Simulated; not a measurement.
# Pb2Br2F2, a composed functional: a self-consistent calculation at fixed positions

Program: an electronic-structure code (development build), plane waves with its own PAW datasets. The cell is strained, with displaced atoms. It was generated, and needn't be a real material.

## Input

Lengths are in Å, energies in eV and positions fractional. Keys for the starting density, mixing and convergence are left out.

```yaml
crystal:
  lattice:
    - [4.281519, 0.000562, -0.000397]
    - [0.000562, 4.274197, 0.008267]
    - [-0.00072, 0.015012, 7.76158]
  atoms:
    - { symbol: Pb, position: [0.962634, 0.506055, 0.212964] }
    - { symbol: Pb, position: [0.423636, 0.025635, 0.836993] }
    - { symbol: Br, position: [0.038059, 0.517886, 0.703673] }
    - { symbol: Br, position: [0.433747, 0.99757, 0.345888] }
    - { symbol: F, position: [0.470634, 0.461941, 0.018792] }
    - { symbol: F, position: [0.127208, 0.041495, 0.006804] }
kpoints:
  mp_grid: { grid: [4, 4, 3], shift: [0.0, 0.5, 0.0] }
magnetization:
  spin_polarized: false
scf:
  occupations: { method: fermi_dirac }
  lower_state_search: "off"
hamiltonian:
  pseudopotentials: { kind: paw }
  xc: { exchange: { pbe: 0.35, rpw86: 0.65 }, correlation: lyp }
basis:
  ecutwfc: 420
```

## Result

- Free energy: -31132.5995 eV per cell, -5188.7666 eV per atom (its zero depends on the PAW datasets)
- Energy extrapolated to zero smearing: -31132.5995 eV per cell
- Valence electrons: 56
- k-points at the start of the run: 24
- Spin: not polarised

Electrons near each atom are the smooth valence density's integral over a sphere (radii in Å: Pb 1.40, Br 1.40, F 0.96). The spheres may overlap, only waves up to 11 Å⁻¹ are summed, and the values aren't ionic charges.

| Atom | Electrons |
|---|---|
| Pb 1 | 11.70 |
| Pb 2 | 12.30 |
| Br 3 | 6.11 |
| Br 4 | 6.06 |
| F 5 | 6.69 |
| F 6 | 6.85 |

Long-wave Fourier components of the smooth valence density, as its integral over the cell times exp(-iG·r), in electrons:

| h k l | d, Å | Re | Im |
|---|---|---|---|
| 0 0 1 | 7.761 | 17.5 | -1.59 |
| 1 0 0 | 4.282 | -0.88 | -10.8 |
| 0 1 0 | 4.274 | -0.09 | -3.69 |
| 0 0 2 | 3.881 | -5.49 | 3.65 |
| 0 1 1 | 3.750 | 2.31 | 5.81 |
| 1 0 -1 | 3.749 | -7.62 | 2.19 |
| 1 0 1 | 3.749 | 1.83 | -13.9 |
| 0 1 -1 | 3.738 | 0.45 | -13.4 |
| 1 1 0 | 3.025 | -12.2 | -6.50 |
| 1 -1 0 | 3.025 | -8.62 | -10.3 |
| 0 1 2 | 2.879 | 5.19 | 11.5 |
| 1 0 -2 | 2.876 | -9.52 | 7.54 |
| 1 0 2 | 2.875 | -2.20 | -15.3 |
| 0 1 -2 | 2.868 | 3.55 | -16.7 |

This state isn't known to be the ground state.
